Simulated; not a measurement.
# P2Tl2Y, a composed functional: a self-consistent calculation at fixed positions

Program: an electronic-structure code (development build), plane waves with its own PAW datasets. The cell is a known structure type with other elements put in, at an estimated volume. It was generated, and needn't be a real material.

## Input

Lengths are in Å, energies in eV and positions fractional. Keys for the starting density, mixing and convergence are left out.

```yaml
crystal:
  lattice:
    - [0.0, 4.369062, 0.0]
    - [4.369062, 0.0, 0.0]
    - [2.184531, 2.184531, -5.282727]
  atoms:
    - { symbol: P, position: [0.375, 0.375, 0.25] }
    - { symbol: P, position: [0.625, 0.625, 0.75] }
    - { symbol: Tl, position: [0.75, 0.25, 0.5] }
    - { symbol: Tl, position: [0.25, 0.75, 0.5] }
    - { symbol: "Y", position: [0.0, 0.0, 0.0] }
kpoints:
  mp_grid: { grid: [5, 5, 4], shift: [0.0, 0.0, 0.0] }
magnetization:
  spin_polarized: false
scf:
  occupations: { method: fermi_dirac }
  lower_state_search: "off"
hamiltonian:
  pseudopotentials: { kind: paw }
  xc: { exchange: pbe, correlation: pbe }
basis:
  ecutwfc: 420
```

## Result

- Free energy: -28245.0703 eV per cell, -5649.0141 eV per atom (its zero depends on the PAW datasets)
- Energy extrapolated to zero smearing: -28245.0207 eV per cell
- Valence electrons: 47
- k-points at the start of the run: 33
- Spin: not polarised

Electrons near each atom are the smooth valence density's integral over a sphere (radii in Å: P 1.39, Tl 1.40, Y 1.40). The spheres may overlap, only waves up to 11 Å⁻¹ are summed, and the values aren't ionic charges.

| Atom | Electrons |
|---|---|
| P 1 | 4.69 |
| P 2 | 4.69 |
| Tl 3 | 11.70 |
| Tl 4 | 11.70 |
| Y 5 | 8.77 |

Long-wave Fourier components of the smooth valence density, as its integral over the cell times exp(-iG·r), in electrons:

| h k l | d, Å | Re | Im |
|---|---|---|---|
| 0 0 1 | 5.283 | -12.5 | 0.00 |
| 0 1 0 | 4.037 | 2.81 | 0.00 |
| 0 1 1 | 4.037 | 2.81 | 0.00 |
| 1 0 0 | 4.037 | 2.81 | 0.00 |
| 1 0 1 | 4.037 | 2.81 | 0.00 |
| 1 1 1 | 3.089 | -5.12 | 0.00 |
| 1 -1 0 | 3.089 | -5.11 | 0.00 |
| 0 1 2 | 2.742 | 6.66 | 0.00 |
| 0 1 -1 | 2.742 | 6.67 | 0.00 |
| 1 0 2 | 2.742 | 6.66 | 0.00 |
| 1 0 -1 | 2.742 | 6.67 | 0.00 |
| 1 1 0 | 2.667 | 16.5 | 0.00 |
| 1 1 2 | 2.667 | 16.5 | 0.00 |
| 1 -1 1 | 2.667 | 16.5 | 0.00 |

This state isn't known to be the ground state.
